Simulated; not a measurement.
# Tb2O4, PBE +U: a self-consistent calculation at fixed positions

Program: an electronic-structure code (development build), plane waves with its own PAW datasets. The cell is a known structure type with other elements put in, at an estimated volume. It was generated, and needn't be a real material.

## Input

Lengths are in Å, energies in eV and positions fractional. Keys for the starting density, mixing and convergence are left out.

```yaml
crystal:
  lattice:
    - [2.54513231, 2.54513231, 0.0]
    - [-2.54513231, 2.54513231, 0.0]
    - [0.0, 0.0, 5.09026463]
  symmetry: { detect: false, time_reversal: true }
  atoms:
    - { symbol: Tb, position: [0.0, 0.0, 0.0], spin: 7.0 }
    - { symbol: Tb, position: [0.5, 0.5, 0.5], spin: -7.0 }
    - { symbol: O, position: [0.5, 0.0, 0.25] }
    - { symbol: O, position: [0.0, 0.5, 0.75] }
    - { symbol: O, position: [0.5, 0.0, 0.75] }
    - { symbol: O, position: [0.0, 0.5, 0.25] }
kpoints:
  mp_grid: { grid: [5, 5, 4], shift: [0.0, 0.0, 0.0] }
magnetization:
  spin_polarized: true
scf:
  occupations: { method: fermi_dirac, width: 0.0312 }
  lower_state_search: "off"
hamiltonian:
  pseudopotentials: { kind: paw }
  xc: pbe
  hubbard:
    projectors: all-electron-ortho-atomic
    sites: [{ l: f, u_eff: 7.09, site: 0 }, { l: f, u_eff: 7.09, site: 1 }]
basis:
  ecutwfc: 420
```

## Result

- Free energy: -22160.7902 eV per cell, -3693.4650 eV per atom (its zero depends on the PAW datasets)
- Energy extrapolated to zero smearing: -22160.7901 eV per cell
- Valence electrons: 62
- k-points at the start of the run: 51
- Spin: collinear
- Total spin moment of the cell: about 0.0 μB

Electrons near each atom are the smooth valence density's integral over a sphere (radii in Å: Tb 1.40, O 0.95). The spheres may overlap, only waves up to 11 Å⁻¹ are summed, and the values aren't ionic charges. The spin moments are the program's own, from other spheres that don't overlap.

| Atom | Electrons | Spin moment, μB |
|---|---|---|
| Tb 1 | 17.10 | 6.46 |
| Tb 2 | 17.10 | -6.46 |
| O 3 | 5.81 | 0.00 |
| O 4 | 5.81 | 0.00 |
| O 5 | 5.81 | 0.00 |
| O 6 | 5.81 | 0.00 |

Long-wave Fourier components of the smooth valence density, as its integral over the cell times exp(-iG·r), in electrons:

| h k l | d, Å | Re | Im |
|---|---|---|---|
| 0 1 1 | 2.939 | 22.4 | 0.00 |
| 0 1 -1 | 2.939 | 22.4 | 0.00 |
| 1 0 1 | 2.939 | 22.4 | 0.00 |
| 1 0 -1 | 2.939 | 22.4 | 0.00 |
| 0 0 2 | 2.545 | 3.50 | 0.00 |
| 1 1 0 | 2.545 | 3.51 | 0.00 |
| 1 -1 0 | 2.545 | 3.51 | 0.00 |
| 1 1 2 | 1.800 | 23.1 | 0.00 |
| 1 1 -2 | 1.800 | 23.1 | 0.00 |
| 1 -1 2 | 1.800 | 23.1 | 0.00 |
| 1 -1 -2 | 1.800 | 23.1 | 0.00 |
| 0 2 0 | 1.800 | 23.0 | 0.00 |
| 2 0 0 | 1.800 | 23.0 | 0.00 |
| 0 1 3 | 1.535 | 9.33 | 0.00 |

This state isn't known to be the ground state. An open f shell has many self-consistent states, and a run often ends in a higher one.
